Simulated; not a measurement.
# O6Ba2Mn2, a composed functional: a self-consistent calculation at fixed positions

Program: an electronic-structure code (development build), plane waves with its own PAW datasets. The cell is disordered. It was generated, and needn't be a real material.

## Input

Lengths are in Å, energies in eV and positions fractional. Keys for the starting density, mixing and convergence are left out.

```yaml
crystal:
  lattice:
    - [4.866909, -0.739239, -0.095319]
    - [0.005311, 5.075149, -0.413738]
    - [0.599025, 0.278311, 5.879812]
  atoms:
    - { symbol: O, position: [0.440457, 0.704246, 0.643432] }
    - { symbol: O, position: [0.027611, 0.452671, 0.154572] }
    - { symbol: O, position: [0.981101, 0.17501, 0.985394] }
    - { symbol: O, position: [0.259357, 0.756003, 0.938112] }
    - { symbol: O, position: [0.601369, 0.750714, 0.955425] }
    - { symbol: O, position: [0.622544, 0.07805, 0.51511] }
    - { symbol: Ba, position: [0.503004, 0.284981, 0.142844] }
    - { symbol: Ba, position: [0.907515, 0.518241, 0.653088] }
    - { symbol: Mn, position: [0.960806, 0.964258, 0.312533] }
    - { symbol: Mn, position: [0.242151, 0.067564, 0.705961] }
kpoints:
  mp_grid: { grid: [4, 4, 3], shift: [0.0, 0.0, 0.0] }
magnetization:
  spin_polarized: false
scf:
  occupations: { method: fermi_dirac }
  lower_state_search: "off"
hamiltonian:
  pseudopotentials: { kind: paw }
  xc: { exchange: { slater: 0.31, b88: 0.69 }, correlation: pbe }
basis:
  ecutwfc: 420
```

## Result

- Free energy: -22900.1896 eV per cell, -2290.0190 eV per atom (its zero depends on the PAW datasets)
- Energy extrapolated to zero smearing: -22899.9320 eV per cell
- Valence electrons: 86
- k-points at the start of the run: 26
- Spin: not polarised

Electrons near each atom are the smooth valence density's integral over a sphere (radii in Å: O 0.95, Ba 1.40, Mn 1.40). The spheres may overlap, only waves up to 11 Å⁻¹ are summed, and the values aren't ionic charges.

| Atom | Electrons |
|---|---|
| O 1 | 5.40 |
| O 2 | 5.44 |
| O 3 | 5.51 |
| O 4 | 5.39 |
| O 5 | 5.41 |
| O 6 | 5.49 |
| Ba 7 | 7.49 |
| Ba 8 | 7.49 |
| Mn 9 | 14.05 |
| Mn 10 | 14.34 |

Long-wave Fourier components of the smooth valence density, as its integral over the cell times exp(-iG·r), in electrons:

| h k l | d, Å | Re | Im |
|---|---|---|---|
| 0 0 1 | 5.899 | 1.65 | 5.23 |
| 0 1 0 | 5.035 | 17.1 | -1.06 |
| 1 0 0 | 4.858 | 9.05 | -6.58 |
| 1 0 1 | 3.885 | 12.9 | -14.6 |
| 0 1 -1 | 3.874 | -4.08 | 0.40 |
| 0 1 1 | 3.787 | -13.7 | 0.56 |
| 1 -1 0 | 3.781 | 4.28 | -0.76 |
| 1 0 -1 | 3.628 | -12.6 | 8.24 |
| 1 -1 1 | 3.292 | 4.26 | 0.00 |
| 1 1 0 | 3.268 | 4.30 | -10.7 |
| 1 -1 -1 | 3.084 | -6.01 | 12.4 |
| 0 0 2 | 2.950 | -5.07 | -7.62 |
| 1 1 1 | 2.897 | 20.7 | -14.0 |
| 1 1 -1 | 2.821 | -19.1 | 2.24 |

This state isn't known to be the ground state.
